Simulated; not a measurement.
# Y3Ga3Mg3, r2SCAN with spin-orbit coupling: a self-consistent calculation at fixed positions

Program: an electronic-structure code (development build), plane waves with its own PAW datasets. The cell is strained, with displaced atoms. It was generated, and needn't be a real material.

## Input

Lengths are in Å, energies in eV and positions fractional. Keys for the starting density, mixing and convergence are left out.

```yaml
crystal:
  lattice:
    - [3.699741, 6.404196, 9.6e-05]
    - [-3.700133, 6.404423, 0.001053]
    - [-0.000582, 0.000403, 4.498433]
  atoms:
    - { symbol: "Y", position: [0.57719, 0.450782, 0.454709] }
    - { symbol: "Y", position: [0.439655, 0.990633, 0.487755] }
    - { symbol: "Y", position: [0.031902, 0.57487, 0.49558] }
    - { symbol: Ga, position: [0.318872, 0.337105, 0.005528] }
    - { symbol: Ga, position: [0.644276, 0.666088, 0.993856] }
    - { symbol: Ga, position: [0.005742, 0.984431, 0.495539] }
    - { symbol: Mg, position: [0.239336, 0.74462, 0.009963] }
    - { symbol: Mg, position: [0.775368, 0.979596, 0.969281] }
    - { symbol: Mg, position: [0.026584, 0.204455, 0.986109] }
kpoints:
  mp_grid: { grid: [3, 3, 4], shift: [0.0, 0.0, 0.0] }
magnetization:
  noncollinear: true
  spin_orbit: true
scf:
  occupations: { method: gaussian, width: 0.0135 }
hamiltonian:
  pseudopotentials: { kind: paw_fr }
  xc: r2scan
basis:
  ecutwfc: 500
```

## Result

- Free energy: -28711.8639 eV per cell, -3190.2071 eV per atom (its zero depends on the PAW datasets)
- Energy extrapolated to zero smearing: -28711.8637 eV per cell
- Valence electrons: 102
- k-points at the start of the run: 19
- Spin: spinor wavefunctions, with every site's spin moment under 0.01 μB

Electrons near each atom are the smooth valence density's integral over a sphere (radii in Å: Y 1.40, Ga 1.40, Mg 1.40). The spheres may overlap, only waves up to 11 Å⁻¹ are summed, and the values aren't ionic charges.

| Atom | Electrons |
|---|---|
| Y 1 | 8.78 |
| Y 2 | 8.78 |
| Y 3 | 8.77 |
| Ga 4 | 12.11 |
| Ga 5 | 12.12 |
| Ga 6 | 12.10 |
| Mg 7 | 9.04 |
| Mg 8 | 8.92 |
| Mg 9 | 8.91 |

Long-wave Fourier components of the smooth valence density, as the integral over the cell of the density times exp(-iG·r), in electrons:

| h k l | d, Å | Re | Im |
|---|---|---|---|
| 0 1 0 | 6.408 | 3.19 | 4.71 |
| 1 0 0 | 6.407 | 2.95 | -4.40 |
| 1 1 0 | 6.404 | 4.81 | 0.76 |
| 0 0 1 | 4.498 | 13.5 | -1.39 |
| 1 -1 0 | 3.700 | 20.5 | 7.00 |
| 1 2 0 | 3.698 | 12.1 | 6.13 |
| 2 1 0 | 3.698 | 18.6 | 4.40 |
| 0 1 1 | 3.682 | -5.95 | 1.77 |
| 1 0 -1 | 3.682 | -4.36 | -3.94 |
| 1 0 1 | 3.681 | -8.12 | 0.82 |
| 1 1 1 | 3.681 | -6.45 | -2.89 |
| 0 1 -1 | 3.681 | -5.77 | -3.80 |
| 1 1 -1 | 3.681 | -5.40 | 0.66 |
| 0 2 0 | 3.204 | 7.14 | -1.18 |

This state isn't known to be the ground state.
